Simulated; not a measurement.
# Ru9Y3, PBE: a self-consistent calculation at fixed positions

Program: an electronic-structure code (development build), plane waves with its own PAW datasets. The cell is a known structure type with other elements put in, then strained and with its atoms displaced. It was generated, and needn't be a real material.

## Input

Lengths are in Å, energies in eV and positions fractional. Keys for the starting density, mixing and convergence are left out.

```yaml
crystal:
  lattice:
    - [2.638074, 4.592618, -0.01932]
    - [-2.631681, 4.588928, -0.020682]
    - [-2.631556, 1.490163, 8.649058]
  atoms:
    - { symbol: Ru, position: [0.579345, 0.831552, 0.238509] }
    - { symbol: Ru, position: [0.60704, 0.320303, 0.245189] }
    - { symbol: Ru, position: [0.097187, 0.305566, 0.240974] }
    - { symbol: Ru, position: [0.413202, 0.175176, 0.75745] }
    - { symbol: Ru, position: [0.902436, 0.671293, 0.74468] }
    - { symbol: Ru, position: [0.431103, 0.658717, 0.745888] }
    - { symbol: "Y", position: [0.161388, 0.686565, 0.424827] }
    - { symbol: "Y", position: [0.865776, 0.275684, 0.579154] }
    - { symbol: Ru, position: [0.516902, 0.986483, 0.504554] }
    - { symbol: Ru, position: [0.314344, 0.33369, 0.995884] }
    - { symbol: Ru, position: [0.664115, 0.675359, 0.998237] }
    - { symbol: "Y", position: [0.009442, 0.992023, 0.000831] }
kpoints:
  mp_grid: { grid: [4, 4, 2], shift: [0.0, 0.5, 0.0] }
magnetization:
  spin_polarized: false
scf:
  occupations: { method: fermi_dirac }
  lower_state_search: "off"
hamiltonian:
  pseudopotentials: { kind: paw }
  xc: pbe
basis:
  ecutwfc: 420
```

## Result

- Free energy: -64455.5258 eV per cell, -5371.2938 eV per atom (its zero depends on the PAW datasets)
- Energy extrapolated to zero smearing: -64455.2532 eV per cell
- Valence electrons: 177
- k-points at the start of the run: 16
- Spin: not polarised

Electrons near each atom are the smooth valence density's integral over a sphere (radii in Å: Ru 1.40, Y 1.40). The spheres may overlap, only waves up to 11 Å⁻¹ are summed, and the values aren't ionic charges.

| Atom | Electrons |
|---|---|
| Ru 1 | 15.31 |
| Ru 2 | 15.24 |
| Ru 3 | 15.31 |
| Ru 4 | 15.34 |
| Ru 5 | 15.36 |
| Ru 6 | 15.30 |
| Y 7 | 8.98 |
| Y 8 | 9.00 |
| Ru 9 | 15.25 |
| Ru 10 | 15.28 |
| Ru 11 | 15.28 |
| Y 12 | 8.87 |

Long-wave Fourier components of the smooth valence density, as its integral over the cell times exp(-iG·r), in electrons:

| h k l | d, Å | Re | Im |
|---|---|---|---|
| 0 0 1 | 8.656 | 9.53 | 1.19 |
| 1 1 0 | 4.527 | -31.2 | -2.90 |
| 1 0 0 | 4.501 | -29.9 | 1.41 |
| 0 1 1 | 4.495 | -28.5 | -4.12 |
| 0 0 2 | 4.328 | -21.2 | -4.35 |
| 1 0 -1 | 4.319 | -6.07 | -0.61 |
| 1 1 1 | 4.316 | -11.8 | -3.66 |
| 0 1 0 | 4.315 | -6.59 | -0.50 |
| 1 1 -1 | 3.764 | 4.55 | 0.38 |
| 1 0 1 | 3.732 | 5.02 | -3.01 |
| 0 1 2 | 3.727 | 6.29 | 2.06 |
| 1 0 -2 | 3.439 | -0.73 | -1.53 |
| 0 1 -1 | 3.438 | 2.40 | 1.17 |
| 1 1 2 | 3.425 | -4.97 | 3.17 |

This state isn't known to be the ground state.
